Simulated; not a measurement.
# Ru2LiO6Ag3, r2SCAN: a self-consistent calculation at fixed positions

Program: an electronic-structure code (development build), plane waves with its own PAW datasets. The cell is strained, with displaced atoms. It was generated, and needn't be a real material.

## Input

Lengths are in Å, energies in eV and positions fractional. Keys for the starting density, mixing and convergence are left out.

```yaml
crystal:
  lattice:
    - [2.646496, 4.372346, 0.130517]
    - [2.688431, -4.396599, -0.093603]
    - [1.760385, -0.164042, -6.378043]
  atoms:
    - { symbol: Ru, position: [0.341197, 0.624761, 0.978645] }
    - { symbol: Ru, position: [0.668512, 0.334999, 0.014626] }
    - { symbol: Li, position: [0.003248, 0.016045, 0.004487] }
    - { symbol: O, position: [0.386116, 0.408325, 0.847672] }
    - { symbol: O, position: [0.63988, 0.638106, 0.164339] }
    - { symbol: O, position: [0.735739, 0.120388, 0.843229] }
    - { symbol: O, position: [0.903306, 0.259254, 0.153475] }
    - { symbol: O, position: [0.25487, 0.874561, 0.167534] }
    - { symbol: O, position: [0.070577, 0.720446, 0.832025] }
    - { symbol: Ag, position: [0.840077, 0.191666, 0.486135] }
    - { symbol: Ag, position: [0.196116, 0.815805, 0.506806] }
    - { symbol: Ag, position: [0.518799, 0.491281, 0.509169] }
kpoints:
  mp_grid: { grid: [4, 4, 3], shift: [0.0, 0.0, 0.0] }
magnetization:
  spin_polarized: false
scf:
  occupations: { method: tetrahedron }
  lower_state_search: "off"
hamiltonian:
  pseudopotentials: { kind: paw }
  xc: r2scan
basis:
  ecutwfc: 500
```

## Result

- Free energy: -38201.0060 eV per cell, -3183.4172 eV per atom (its zero depends on the PAW datasets)
- Valence electrons: 128
- k-points at the start of the run: 26
- Spin: not polarised

Electrons near each atom are the smooth valence density's integral over a sphere (radii in Å: Ru 1.40, Li 1.40, O 0.95, Ag 1.40). The spheres may overlap, only waves up to 11 Å⁻¹ are summed, and the values aren't ionic charges.

| Atom | Electrons |
|---|---|
| Ru 1 | 16.30 |
| Ru 2 | 16.22 |
| Li 3 | 3.81 |
| O 4 | 6.03 |
| O 5 | 5.67 |
| O 6 | 5.69 |
| O 7 | 5.85 |
| O 8 | 5.61 |
| O 9 | 5.69 |
| Ag 10 | 18.00 |
| Ag 11 | 18.08 |
| Ag 12 | 18.03 |

Long-wave Fourier components of the smooth valence density, as the integral over the cell of the density times exp(-iG·r), in electrons:

| h k l | d, Å | Re | Im |
|---|---|---|---|
| 0 0 1 | 6.384 | -2.85 | 0.49 |
| 1 0 0 | 4.449 | -11.2 | 1.99 |
| 0 1 0 | 4.433 | -17.8 | -1.95 |
| 1 -1 0 | 4.380 | -15.4 | 1.09 |
| 0 1 1 | 4.157 | -9.98 | -4.12 |
| 1 0 1 | 4.046 | -1.90 | -0.53 |
| 1 -1 -1 | 3.699 | -2.11 | 1.92 |
| 1 -1 1 | 3.530 | -2.73 | 3.61 |
| 1 0 -1 | 3.352 | -11.4 | 2.53 |
| 0 1 -1 | 3.280 | -7.54 | 1.65 |
| 0 0 2 | 3.192 | 48.6 | 0.45 |
| 0 1 2 | 2.963 | -9.47 | -4.80 |
| 1 0 2 | 2.878 | -6.91 | 1.32 |
| 1 -1 -2 | 2.643 | -0.71 | 2.40 |

This state isn't known to be the ground state.
